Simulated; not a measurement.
# Ge2Ru2Yb, r2SCAN: a self-consistent calculation at fixed positions

Program: an electronic-structure code (development build), plane waves with its own PAW datasets. The cell is strained, with displaced atoms. It was generated, and needn't be a real material.

## Input

Lengths are in Å, energies in eV and positions fractional. Keys for the starting density, mixing and convergence are left out.

```yaml
crystal:
  lattice:
    - [0.00317, 4.036393, 0.036023]
    - [4.141592, 0.00317, 0.026975]
    - [2.041051, 1.977943, -4.677761]
  atoms:
    - { symbol: Ge, position: [0.360086, 0.359791, 0.293656] }
    - { symbol: Ge, position: [0.583778, 0.662055, 0.765712] }
    - { symbol: Ru, position: [0.721279, 0.210679, 0.516618] }
    - { symbol: Ru, position: [0.339744, 0.730077, 0.48276] }
    - { symbol: Yb, position: [7.9e-05, 0.987093, 0.004335] }
kpoints:
  mp_grid: { grid: [5, 5, 4], shift: [0.0, 0.5, 0.5] }
magnetization:
  spin_polarized: false
scf:
  occupations: { method: gaussian, width: 0.0124 }
  lower_state_search: standard
hamiltonian:
  pseudopotentials: { kind: paw }
  xc: r2scan
basis:
  ecutwfc: 500
```

## Result

- Free energy: -34192.1840 eV per cell, -6838.4368 eV per atom (its zero depends on the PAW datasets)
- Energy extrapolated to zero smearing: -34192.1839 eV per cell
- Valence electrons: 84
- k-points at the start of the run: 50
- Spin: not polarised

Electrons near each atom are the smooth valence density's integral over a sphere (radii in Å: Ge 1.40, Ru 1.40, Yb 1.40). The spheres may overlap, only waves up to 11 Å⁻¹ are summed, and the values aren't ionic charges.

| Atom | Electrons |
|---|---|
| Ge 1 | 14.23 |
| Ge 2 | 14.25 |
| Ru 3 | 15.93 |
| Ru 4 | 16.04 |
| Yb 5 | 22.14 |

Long-wave Fourier components of the smooth valence density, as its integral over the cell times exp(-iG·r), in electrons:

| h k l | d, Å | Re | Im |
|---|---|---|---|
| 0 0 1 | 4.708 | -7.75 | -0.21 |
| 0 1 0 | 3.809 | 7.25 | 2.66 |
| 0 1 1 | 3.773 | 3.53 | 5.35 |
| 1 0 0 | 3.734 | -6.14 | -1.30 |
| 1 0 1 | 3.686 | 11.8 | -1.52 |
| 1 1 1 | 2.892 | 17.2 | -0.60 |
| 1 -1 0 | 2.888 | 17.3 | 9.85 |
| 0 1 -1 | 2.518 | 26.8 | 2.82 |
| 1 0 -1 | 2.499 | 33.3 | 3.32 |
| 1 1 0 | 2.489 | 27.5 | 1.00 |
| 0 1 2 | 2.486 | 23.3 | -5.32 |
| 1 -1 -1 | 2.466 | 30.2 | -5.01 |
| 1 -1 1 | 2.458 | 22.9 | -7.61 |
| 1 0 2 | 2.457 | 26.3 | -3.20 |

This state isn't known to be the ground state.
